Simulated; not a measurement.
# B2Si4Au10, a composed functional: a self-consistent calculation at fixed positions

Program: an electronic-structure code (development build), plane waves with its own PAW datasets. The cell is a known structure type with other elements put in, at an estimated volume. It was generated, and needn't be a real material.

## Input

Lengths are in Å, energies in eV and positions fractional. Keys for the starting density, mixing and convergence are left out.

```yaml
crystal:
  lattice:
    - [3.658801, 4.715646, 0.0]
    - [3.658801, -4.715646, 0.0]
    - [3.149897, 0.0, -6.924944]
  atoms:
    - { symbol: B, position: [0.3205, 0.6795, 0.75] }
    - { symbol: B, position: [0.6795, 0.3205, 0.25] }
    - { symbol: Si, position: [0.0, 0.0, 0.0] }
    - { symbol: Si, position: [0.0, 0.0, 0.5] }
    - { symbol: Si, position: [0.3234, 0.6766, 0.25] }
    - { symbol: Si, position: [0.6766, 0.3234, 0.75] }
    - { symbol: Au, position: [0.0649, 0.9351, 0.75] }
    - { symbol: Au, position: [0.9351, 0.0649, 0.25] }
    - { symbol: Au, position: [0.3539, 0.2503, 0.9087] }
    - { symbol: Au, position: [0.7497, 0.6461, 0.5913] }
    - { symbol: Au, position: [0.6461, 0.7497, 0.0913] }
    - { symbol: Au, position: [0.2503, 0.3539, 0.4087] }
    - { symbol: Au, position: [0.2995, 0.8843, 0.3982] }
    - { symbol: Au, position: [0.1157, 0.7005, 0.1018] }
    - { symbol: Au, position: [0.7005, 0.1157, 0.6018] }
    - { symbol: Au, position: [0.8843, 0.2995, 0.8982] }
kpoints:
  mp_grid: { grid: [4, 4, 3], shift: [0.0, 0.0, 0.0] }
magnetization:
  spin_polarized: false
scf:
  occupations: { method: methfessel_paxton, width: 0.2433 }
  lower_state_search: "off"
hamiltonian:
  pseudopotentials: { kind: paw }
  xc: { exchange: { b88: 0.86, rpbe: 0.14 }, correlation: pbe }
basis:
  ecutwfc: 420
```

## Result

- Free energy: -134688.4267 eV per cell, -8418.0267 eV per atom (its zero depends on the PAW datasets)
- Energy extrapolated to zero smearing: -134688.4261 eV per cell
- Valence electrons: 212
- k-points at the start of the run: 17
- Spin: not polarised

Electrons near each atom are the smooth valence density's integral over a sphere (radii in Å: B 1.15, Si 1.40, Au 1.40). The spheres may overlap, only waves up to 11 Å⁻¹ are summed, and the values aren't ionic charges.

| Atom | Electrons |
|---|---|
| B 1 | 2.24 |
| B 2 | 2.24 |
| Si 3 | 7.71 |
| Si 4 | 7.71 |
| Si 5 | 9.51 |
| Si 6 | 9.51 |
| Au 7 | 18.72 |
| Au 8 | 18.72 |
| Au 9 | 18.64 |
| Au 10 | 18.64 |
| Au 11 | 18.64 |
| Au 12 | 18.64 |
| Au 13 | 18.60 |
| Au 14 | 18.60 |
| Au 15 | 18.60 |
| Au 16 | 18.60 |

Long-wave Fourier components of the smooth valence density, as its integral over the cell times exp(-iG·r), in electrons:

| h k l | d, Å | Re | Im |
|---|---|---|---|
| 0 1 0 | 5.441 | 25.2 | 0.00 |
| 1 0 0 | 5.441 | 25.2 | 0.00 |
| 1 0 1 | 5.221 | -11.9 | 0.00 |
| 0 1 1 | 5.221 | 11.9 | 0.00 |
| 1 -1 0 | 4.716 | 16.2 | 0.00 |
| 1 -1 1 | 3.898 | 22.2 | 0.00 |
| 1 -1 -1 | 3.898 | -22.2 | 0.00 |
| 0 1 -1 | 3.712 | -27.8 | 0.00 |
| 1 0 -1 | 3.712 | 27.8 | 0.00 |
| 1 0 2 | 3.507 | 28.9 | 0.00 |
| 0 1 2 | 3.507 | 28.9 | 0.00 |
| 0 0 2 | 3.462 | 6.94 | 0.00 |
| 1 1 0 | 3.330 | 14.6 | 0.00 |
| 1 1 2 | 3.135 | -21.5 | 0.00 |

This state isn't known to be the ground state.
